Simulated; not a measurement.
# Si2Rh2Lu, a composed functional: a self-consistent calculation at fixed positions

Program: an electronic-structure code (development build), plane waves with its own PAW datasets. The cell is a known structure type with other elements put in, at an estimated volume. It was generated, and needn't be a real material.

## Input

Lengths are in Å, energies in eV and positions fractional. Keys for the starting density, mixing and convergence are left out.

```yaml
crystal:
  lattice:
    - [0.0, 4.006702, 0.0]
    - [4.006702, 0.0, 0.0]
    - [2.003351, 2.003351, -4.871144]
  atoms:
    - { symbol: Si, position: [0.375, 0.375, 0.25] }
    - { symbol: Si, position: [0.625, 0.625, 0.75] }
    - { symbol: Rh, position: [0.75, 0.25, 0.5] }
    - { symbol: Rh, position: [0.25, 0.75, 0.5] }
    - { symbol: Lu, position: [0.0, 0.0, 0.0] }
kpoints:
  mp_grid: { grid: [5, 5, 4], shift: [0.5, 0.5, 0.0] }
magnetization:
  spin_polarized: false
scf:
  occupations: { method: gaussian, width: 0.0285 }
  lower_state_search: "off"
hamiltonian:
  pseudopotentials: { kind: paw }
  xc: { exchange: pbe, correlation: pbe }
basis:
  ecutwfc: 420
```

## Result

- Free energy: -28815.0785 eV per cell, -5763.0157 eV per atom (its zero depends on the PAW datasets)
- Energy extrapolated to zero smearing: -28815.0779 eV per cell
- Valence electrons: 67
- k-points at the start of the run: 33
- Spin: not polarised

Electrons near each atom are the smooth valence density's integral over a sphere (radii in Å: Si 1.40, Rh 1.40, Lu 1.40). The spheres may overlap, only waves up to 11 Å⁻¹ are summed, and the values aren't ionic charges.

| Atom | Electrons |
|---|---|
| Si 1 | 4.07 |
| Si 2 | 4.07 |
| Rh 3 | 16.72 |
| Rh 4 | 16.72 |
| Lu 5 | 22.84 |

Long-wave Fourier components of the smooth valence density, as its integral over the cell times exp(-iG·r), in electrons:

| h k l | d, Å | Re | Im |
|---|---|---|---|
| 0 0 1 | 4.871 | -7.07 | 0.00 |
| 0 1 0 | 3.706 | 16.6 | 0.00 |
| 0 1 1 | 3.706 | 16.6 | 0.00 |
| 1 0 0 | 3.706 | 16.6 | 0.00 |
| 1 0 1 | 3.706 | 16.6 | 0.00 |
| 1 1 1 | 2.833 | -2.04 | 0.00 |
| 1 -1 0 | 2.833 | -2.04 | 0.00 |
| 0 1 2 | 2.523 | 16.1 | 0.00 |
| 0 1 -1 | 2.523 | 16.1 | 0.00 |
| 1 0 2 | 2.523 | 16.1 | 0.00 |
| 1 0 -1 | 2.523 | 16.1 | 0.00 |
| 1 1 0 | 2.449 | 32.4 | 0.00 |
| 1 1 2 | 2.449 | 32.4 | 0.00 |
| 1 -1 1 | 2.449 | 32.4 | 0.00 |

This state isn't known to be the ground state.
